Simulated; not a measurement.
# Rh4Ni2Sn2Nb2Cr4, a composed functional: a self-consistent calculation at fixed positions

Program: an electronic-structure code (development build), plane waves with its own PAW datasets. The cell is a stack of two films. It was generated, and needn't be a real material.

## Input

Lengths are in Å, energies in eV and positions fractional. Keys for the starting density, mixing and convergence are left out.

```yaml
crystal:
  lattice:
    - [4.749197, 0.009088, 0.023355]
    - [-2.382469, -4.17754, -0.016869]
    - [0.058854, 0.015106, 12.153311]
  atoms:
    - { symbol: Rh, position: [0.535434, 0.921641, 0.101638] }
    - { symbol: Rh, position: [0.877948, 0.603344, 0.370119] }
    - { symbol: Rh, position: [0.156277, 0.261166, 0.228625] }
    - { symbol: Rh, position: [0.550234, 0.943117, 0.497047] }
    - { symbol: Ni, position: [0.198989, 0.267816, 0.030023] }
    - { symbol: Ni, position: [0.553303, 0.959881, 0.300326] }
    - { symbol: Sn, position: [0.896896, 0.60177, 0.177152] }
    - { symbol: Sn, position: [0.177994, 0.227826, 0.429297] }
    - { symbol: Nb, position: [0.371098, 0.399411, 0.626099] }
    - { symbol: Nb, position: [0.025025, 0.706539, 0.750574] }
    - { symbol: Cr, position: [0.040226, 0.202157, 0.876818] }
    - { symbol: Cr, position: [0.712296, 0.055922, 0.683842] }
    - { symbol: Cr, position: [0.573671, 0.241997, 0.869428] }
    - { symbol: Cr, position: [0.574022, 0.77907, 0.891891] }
kpoints:
  mp_grid: { grid: [5, 4, 2], shift: [0.0, 0.5, 0.0] }
magnetization:
  spin_polarized: false
scf:
  occupations: { method: fermi_dirac, width: 0.1334 }
  lower_state_search: "off"
hamiltonian:
  pseudopotentials: { kind: paw }
  xc: { exchange: r2scan, correlation: pbe }
basis:
  ecutwfc: 500
```

## Result

- Free energy: -72071.7695 eV per cell, -5147.9835 eV per atom (its zero depends on the PAW datasets)
- Energy extrapolated to zero smearing: -72071.3371 eV per cell
- Valence electrons: 214
- k-points at the start of the run: 20
- Spin: not polarised

Electrons near each atom are the smooth valence density's integral over a sphere (radii in Å: Rh 1.40, Ni 1.38, Sn 1.40, Nb 1.40, Cr 1.40). The spheres may overlap, only waves up to 11 Å⁻¹ are summed, and the values aren't ionic charges.

| Atom | Electrons |
|---|---|
| Rh 1 | 16.12 |
| Rh 2 | 16.28 |
| Rh 3 | 16.39 |
| Rh 4 | 16.28 |
| Ni 5 | 17.91 |
| Ni 6 | 17.59 |
| Sn 7 | 12.41 |
| Sn 8 | 12.54 |
| Nb 9 | 11.21 |
| Nb 10 | 11.20 |
| Cr 11 | 14.26 |
| Cr 12 | 13.49 |
| Cr 13 | 13.72 |
| Cr 14 | 13.72 |

Long-wave Fourier components of the smooth valence density, as its integral over the cell times exp(-iG·r), in electrons:

| h k l | d, Å | Re | Im |
|---|---|---|---|
| 0 0 1 | 12.153 | 8.75 | -14.7 |
| 0 0 2 | 6.076 | -11.2 | 18.0 |
| 0 1 0 | 4.173 | 25.7 | -21.2 |
| 1 -1 0 | 4.134 | -1.49 | 33.4 |
| 1 0 0 | 4.121 | -14.6 | 2.78 |
| 0 0 3 | 4.051 | -3.84 | 2.17 |
| 0 1 -1 | 3.950 | -7.76 | -12.8 |
| 0 1 1 | 3.944 | 3.85 | -12.2 |
| 1 -1 1 | 3.926 | 9.92 | 12.8 |
| 1 0 1 | 3.911 | -3.37 | -15.2 |
| 1 -1 -1 | 3.902 | 13.8 | 4.61 |
| 1 0 -1 | 3.894 | 11.4 | -2.68 |
| 0 1 -2 | 3.444 | 2.55 | -12.1 |
| 0 1 2 | 3.436 | 5.79 | -9.50 |

This state isn't known to be the ground state.
